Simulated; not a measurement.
# Cl2N2Zr2, r2SCAN: a self-consistent calculation at fixed positions

Program: an electronic-structure code (development build), plane waves with its own PAW datasets. The cell matches entry 1521250 of the Crystallography Open Database, at 1.010 times its volume per atom.

## Input

Lengths are in Å, energies in eV and positions fractional. Keys for the starting density, mixing and convergence are left out.

```yaml
crystal:
  lattice:
    - [1.807837, 3.131264, 0.0]
    - [-1.807837, 3.131264, 0.0]
    - [0.0, -2.087509, 9.254147]
  atoms:
    - { symbol: Cl, position: [0.3868, 0.3868, 0.1604] }
    - { symbol: Cl, position: [0.6132, 0.6132, 0.8396] }
    - { symbol: "N", position: [0.2039, 0.2039, 0.6117] }
    - { symbol: "N", position: [0.7961, 0.7961, 0.3883] }
    - { symbol: Zr, position: [0.1194, 0.1194, 0.3582] }
    - { symbol: Zr, position: [0.8806, 0.8806, 0.6418] }
kpoints:
  mp_grid: { grid: [6, 6, 2], shift: [0.5, 0.5, 0.5] }
magnetization:
  spin_polarized: false
scf:
  occupations: { method: cold, width: 0.0109 }
  lower_state_search: "off"
hamiltonian:
  pseudopotentials: { kind: paw }
  xc: r2scan
basis:
  ecutwfc: 500
```

## Result

- Free energy: -11338.9741 eV per cell, -1889.8290 eV per atom (its zero depends on the PAW datasets)
- Energy extrapolated to zero smearing: -11338.9741 eV per cell
- Valence electrons: 48
- k-points at the start of the run: 21
- Spin: not polarised

Electrons near each atom are the smooth valence density's integral over a sphere (radii in Å: Cl 1.28, N 1.02, Zr 1.40). The spheres may overlap, only waves up to 11 Å⁻¹ are summed, and the values aren't ionic charges.

| Atom | Electrons |
|---|---|
| Cl 1 | 6.26 |
| Cl 2 | 6.26 |
| N 3 | 5.07 |
| N 4 | 5.07 |
| Zr 5 | 10.21 |
| Zr 6 | 10.21 |

Long-wave Fourier components of the smooth valence density, as its integral over the cell times exp(-iG·r), in electrons:

| h k l | d, Å | Re | Im |
|---|---|---|---|
| 0 0 1 | 9.254 | -14.1 | 0.00 |
| 0 0 2 | 4.627 | -6.54 | 0.00 |
| 1 0 0 | 3.111 | 5.41 | 0.00 |
| 1 1 -1 | 3.111 | 5.41 | 0.00 |
| 0 1 0 | 3.111 | 5.41 | 0.00 |
| 0 0 3 | 3.085 | 7.20 | 0.00 |
| 1 0 -1 | 3.054 | -4.20 | 0.00 |
| 1 1 0 | 3.054 | -4.20 | 0.00 |
| 0 1 -1 | 3.054 | -4.20 | 0.00 |
| 1 1 -2 | 2.854 | -14.5 | 0.00 |
| 1 0 1 | 2.854 | -14.5 | 0.00 |
| 0 1 1 | 2.854 | -14.5 | 0.00 |
| 1 0 -2 | 2.728 | 3.59 | 0.00 |
| 1 1 1 | 2.728 | 3.59 | 0.00 |

This state isn't known to be the ground state.
